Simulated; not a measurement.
# Dy3Pd3Cd3, PBE: a self-consistent calculation at fixed positions

Program: an electronic-structure code (development build), plane waves with its own PAW datasets. The cell is a known structure type with other elements put in, then strained and with its atoms displaced. It was generated, and needn't be a real material.

## Input

Lengths are in Å, energies in eV and positions fractional. Keys for the starting density, mixing and convergence are left out.

```yaml
crystal:
  lattice:
    - [3.751677, 6.494971, -0.042154]
    - [-3.817284, 6.532849, -0.023401]
    - [-0.009691, -0.019557, 3.881591]
  atoms:
    - { symbol: Dy, position: [0.594535, 0.409681, 0.007465] }
    - { symbol: Dy, position: [0.405437, 0.997533, 0.005379] }
    - { symbol: Dy, position: [0.992929, 0.598702, 0.991318] }
    - { symbol: Pd, position: [0.996666, 0.997363, 0.012626] }
    - { symbol: Pd, position: [0.667267, 0.665189, 0.492622] }
    - { symbol: Pd, position: [0.340882, 0.333491, 0.505247] }
    - { symbol: Cd, position: [0.251945, 0.74967, 0.501947] }
    - { symbol: Cd, position: [0.751834, 0.00035, 0.502003] }
    - { symbol: Cd, position: [0.999672, 0.254802, 0.499302] }
kpoints:
  mp_grid: { grid: [3, 3, 5], shift: [0.0, 0.0, 0.0] }
magnetization:
  spin_polarized: false
scf:
  occupations: { method: fermi_dirac }
  lower_state_search: "off"
hamiltonian:
  pseudopotentials: { kind: paw }
  xc: pbe
basis:
  ecutwfc: 420
```

## Result

- Free energy: -77493.3586 eV per cell, -8610.3732 eV per atom (its zero depends on the PAW datasets)
- Energy extrapolated to zero smearing: -77492.1599 eV per cell
- Valence electrons: 174
- k-points at the start of the run: 23
- Spin: not polarised

Electrons near each atom are the smooth valence density's integral over a sphere (radii in Å: Dy 1.40, Pd 1.40, Cd 1.40). The spheres may overlap, only waves up to 11 Å⁻¹ are summed, and the values aren't ionic charges.

| Atom | Electrons |
|---|---|
| Dy 1 | 17.91 |
| Dy 2 | 17.89 |
| Dy 3 | 17.90 |
| Pd 4 | 17.44 |
| Pd 5 | 17.36 |
| Pd 6 | 17.33 |
| Cd 7 | 18.90 |
| Cd 8 | 18.91 |
| Cd 9 | 18.88 |

Long-wave Fourier components of the smooth valence density, as its integral over the cell times exp(-iG·r), in electrons:

| h k l | d, Å | Re | Im |
|---|---|---|---|
| 0 1 0 | 6.573 | 5.77 | 1.22 |
| 1 0 0 | 6.516 | 5.86 | 1.60 |
| 1 1 0 | 6.513 | 6.97 | -0.20 |
| 0 0 1 | 3.881 | -16.2 | -1.35 |
| 1 -1 0 | 3.784 | 7.18 | -0.15 |
| 1 2 0 | 3.783 | 6.80 | 2.30 |
| 2 1 0 | 3.750 | 5.36 | -1.37 |
| 1 1 -1 | 3.349 | 3.30 | 1.21 |
| 1 0 -1 | 3.349 | 1.45 | -0.14 |
| 0 1 -1 | 3.343 | 2.65 | 2.36 |
| 0 1 1 | 3.341 | 2.40 | -0.16 |
| 1 0 1 | 3.321 | 3.31 | 1.15 |
| 1 1 1 | 3.320 | -0.27 | -2.00 |
| 0 2 0 | 3.287 | 9.52 | 0.95 |

This state isn't known to be the ground state.
